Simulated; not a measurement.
# Rh3Pb2, PBEsol with spin-orbit coupling: a self-consistent calculation at fixed positions

Program: an electronic-structure code (development build), plane waves with its own PAW datasets. The cell is a crystal's, with a point defect. It was generated, and needn't be a real material.

## Input

Lengths are in Å, energies in eV and positions fractional. Keys for the starting density, mixing and convergence are left out.

```yaml
crystal:
  lattice:
    - [2.805118, 4.91961, -0.142811]
    - [-3.047245, 5.059402, -0.089107]
    - [-0.041881, -0.104421, 4.521571]
  atoms:
    - { symbol: Rh, position: [0.499707, 0.459911, 0.0101], spin: 1, spin_axis: [-0.00926, -0.02309, 0.99969] }
    - { symbol: Rh, position: [0.499518, 0.95503, 0.989899], spin: 1, spin_axis: [-0.00926, -0.02309, 0.99969] }
    - { symbol: Rh, position: [0.975824, 0.547125, 0.960974], spin: 1, spin_axis: [-0.00926, -0.02309, 0.99969] }
    - { symbol: Pb, position: [0.368385, 0.328956, 0.497501] }
    - { symbol: Pb, position: [0.993649, 0.971829, 0.046704] }
kpoints:
  mp_grid: { grid: [4, 4, 4], shift: [0.5, 0.5, 0.5] }
magnetization:
  noncollinear: true
  spin_orbit: true
scf:
  occupations: { method: fermi_dirac }
hamiltonian:
  pseudopotentials: { kind: paw_fr }
  xc: pbesol
basis:
  ecutwfc: 420
```

## Result

- Free energy: -42603.6169 eV per cell, -8520.7234 eV per atom (its zero depends on the PAW datasets)
- Energy extrapolated to zero smearing: -42603.5025 eV per cell
- Valence electrons: 79
- k-points at the start of the run: 64
- Spin: spinor wavefunctions, with every site's spin moment under 0.01 μB

Electrons near each atom are the smooth valence density's integral over a sphere (radii in Å: Rh 1.40, Pb 1.40). The spheres may overlap, only waves up to 11 Å⁻¹ are summed, and the values aren't ionic charges.

| Atom | Electrons |
|---|---|
| Rh 1 | 16.16 |
| Rh 2 | 16.00 |
| Rh 3 | 16.07 |
| Pb 4 | 12.10 |
| Pb 5 | 12.09 |

Long-wave Fourier components of the smooth valence density, as its integral over the cell times exp(-iG·r), in electrons:

| h k l | d, Å | Re | Im |
|---|---|---|---|
| 0 1 0 | 5.153 | -8.37 | -3.05 |
| 1 1 0 | 4.981 | -7.00 | 14.1 |
| 1 0 0 | 4.938 | -11.0 | -5.39 |
| 0 0 1 | 4.517 | 40.2 | 0.18 |
| 1 1 -1 | 3.427 | -1.11 | 1.79 |
| 0 1 -1 | 3.408 | 1.92 | 16.1 |
| 1 0 -1 | 3.402 | 2.01 | 7.64 |
| 0 1 1 | 3.386 | 0.06 | 8.76 |
| 1 1 1 | 3.271 | 0.04 | -11.0 |
| 1 0 1 | 3.268 | 1.07 | 8.29 |
| 1 2 0 | 2.950 | 5.35 | -13.8 |
| 1 -1 0 | 2.923 | 4.83 | -7.05 |
| 2 1 0 | 2.829 | 2.89 | -0.83 |
| 0 2 0 | 2.577 | 25.9 | 11.6 |

This state isn't known to be the ground state.
